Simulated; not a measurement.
# Ba2CoO6W, r2SCAN: a self-consistent calculation at fixed positions

Program: an electronic-structure code (development build), plane waves with its own PAW datasets. The cell is strained, with displaced atoms. It was generated, and needn't be a real material.

## Input

Lengths are in Å, energies in eV and positions fractional. Keys for the starting density, mixing and convergence are left out.

```yaml
crystal:
  lattice:
    - [0.011312, 3.934703, 3.863016]
    - [3.917629, -0.053627, 3.927955]
    - [3.919589, 4.001601, -0.055587]
  atoms:
    - { symbol: Ba, position: [0.260516, 0.239548, 0.246591] }
    - { symbol: Ba, position: [0.752681, 0.745803, 0.748654] }
    - { symbol: Co, position: [0.996525, 0.996316, 0.006759] }
    - { symbol: O, position: [0.743127, 0.265003, 0.256438] }
    - { symbol: O, position: [0.267792, 0.734037, 0.260085] }
    - { symbol: O, position: [0.261911, 0.736763, 0.740991] }
    - { symbol: O, position: [0.735421, 0.266088, 0.734779] }
    - { symbol: O, position: [0.26157, 0.26874, 0.729592] }
    - { symbol: O, position: [0.743121, 0.736458, 0.266925] }
    - { symbol: W, position: [0.508146, 0.497345, 0.487492] }
kpoints:
  mp_grid: { grid: [4, 4, 4], shift: [0.5, 0.5, 0.5] }
magnetization:
  spin_polarized: false
scf:
  occupations: { method: cold, width: 0.2971 }
  lower_state_search: "off"
hamiltonian:
  pseudopotentials: { kind: paw }
  xc: r2scan
basis:
  ecutwfc: 500
```

## Result

- Free energy: -30877.8417 eV per cell, -3087.7842 eV per atom (its zero depends on the PAW datasets)
- Energy extrapolated to zero smearing: -30877.8140 eV per cell
- Valence electrons: 87
- k-points at the start of the run: 32
- Spin: not polarised

Electrons near each atom are the smooth valence density's integral over a sphere (radii in Å: Ba 1.40, Co 1.39, O 0.95, W 1.40). The spheres may overlap, only waves up to 11 Å⁻¹ are summed, and the values aren't ionic charges.

| Atom | Electrons |
|---|---|
| Ba 1 | 7.45 |
| Ba 2 | 7.45 |
| Co 3 | 16.74 |
| O 4 | 5.88 |
| O 5 | 5.83 |
| O 6 | 5.80 |
| O 7 | 5.81 |
| O 8 | 5.83 |
| O 9 | 5.85 |
| W 10 | 14.12 |

Long-wave Fourier components of the smooth valence density, as its integral over the cell times exp(-iG·r), in electrons:

| h k l | d, Å | Re | Im |
|---|---|---|---|
| 0 0 1 | 4.600 | 2.00 | -1.37 |
| 0 1 0 | 4.597 | 1.65 | 0.23 |
| 1 1 1 | 4.516 | 2.42 | -0.33 |
| 1 0 0 | 4.498 | 1.97 | 0.83 |
| 1 0 1 | 3.994 | 23.2 | 0.06 |
| 1 1 0 | 3.922 | 23.1 | 0.26 |
| 0 1 1 | 3.913 | 23.1 | 0.05 |
| 0 1 -1 | 2.842 | 16.6 | 0.84 |
| 1 1 2 | 2.800 | 16.1 | 0.32 |
| 1 -1 0 | 2.790 | 16.1 | -0.80 |
| 1 2 1 | 2.773 | 16.0 | 1.61 |
| 1 0 -1 | 2.767 | 15.8 | -0.20 |
| 2 1 1 | 2.757 | 15.8 | 0.21 |
| 1 0 2 | 2.422 | 6.05 | -1.26 |

This state isn't known to be the ground state.
